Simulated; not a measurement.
# InNHo3, PBE +U: a self-consistent calculation at fixed positions

Program: an electronic-structure code (development build), plane waves with its own PAW datasets. The cell is strained, with displaced atoms. It was generated, and needn't be a real material.

## Input

Lengths are in Å, energies in eV and positions fractional. Keys for the starting density, mixing and convergence are left out.

```yaml
crystal:
  lattice:
    - [4.915241, -0.020356, 0.067241]
    - [-0.020356, 4.612918, -0.017551]
    - [0.067241, -0.017551, 4.768144]
  atoms:
    - { symbol: In, position: [0.990581, 0.022264, 0.002929] }
    - { symbol: "N", position: [0.537086, 0.48879, 0.544771] }
    - { symbol: Ho, position: [0.519095, 0.541114, 0.976865], spin: 4.0 }
    - { symbol: Ho, position: [0.958253, 0.538746, 0.497699], spin: 4.0 }
    - { symbol: Ho, position: [0.510092, 0.022723, 0.536714], spin: 4.0 }
kpoints:
  mp_grid: { grid: [4, 4, 4], shift: [0.5, 0.5, 0.5] }
magnetization:
  spin_polarized: true
scf:
  occupations: { method: fermi_dirac }
hamiltonian:
  pseudopotentials: { kind: paw }
  xc: pbe
  hubbard:
    projectors: atomic
    sites: [{ species: Ho, l: f, u: 5.28, j: 0.8 }]
basis:
  ecutwfc: 420
```

## Result

- Free energy: -39944.7258 eV per cell, -7988.9452 eV per atom (its zero depends on the PAW datasets)
- Energy extrapolated to zero smearing: -39944.6822 eV per cell
- Valence electrons: 81
- k-points at the start of the run: 32
- Spin: collinear
- Total spin moment of the cell: about 12.5 μB

Electrons near each atom are the smooth valence density's integral over a sphere (radii in Å: In 1.40, N 1.02, Ho 1.40). The spheres may overlap, only waves up to 11 Å⁻¹ are summed, and the values aren't ionic charges. The spin moments are the program's own, from other spheres that don't overlap.

| Atom | Electrons | Spin moment, μB |
|---|---|---|
| In 1 | 11.57 | -0.04 |
| N 2 | 5.05 | -0.04 |
| Ho 3 | 19.05 | 3.94 |
| Ho 4 | 19.01 | 3.95 |
| Ho 5 | 19.00 | 3.97 |

Long-wave Fourier components of the smooth valence density, as the integral over the cell of the density times exp(-iG·r), in electrons:

| h k l | d, Å | Re | Im |
|---|---|---|---|
| 1 0 0 | 4.914 | -11.5 | 9.33 |
| 0 0 1 | 4.767 | -10.7 | 7.19 |
| 0 1 0 | 4.613 | -10.2 | 4.26 |
| 1 0 1 | 3.470 | -2.85 | -10.3 |
| 1 -1 0 | 3.377 | -0.87 | -5.67 |
| 1 0 -1 | 3.375 | -1.58 | 3.47 |
| 1 1 0 | 3.349 | -3.11 | -3.94 |
| 0 1 -1 | 3.327 | -1.85 | 1.06 |
| 0 1 1 | 3.303 | -1.82 | 1.48 |
| 1 -1 1 | 2.788 | 39.9 | 11.1 |
| 1 1 1 | 2.758 | 40.2 | -7.07 |
| 1 -1 -1 | 2.724 | 38.8 | 11.2 |
| 1 1 -1 | 2.723 | 39.3 | -6.69 |
| 2 0 0 | 2.457 | 41.1 | 0.92 |

This state isn't known to be the ground state. An open f shell has many self-consistent states, and a run often ends in a higher one.
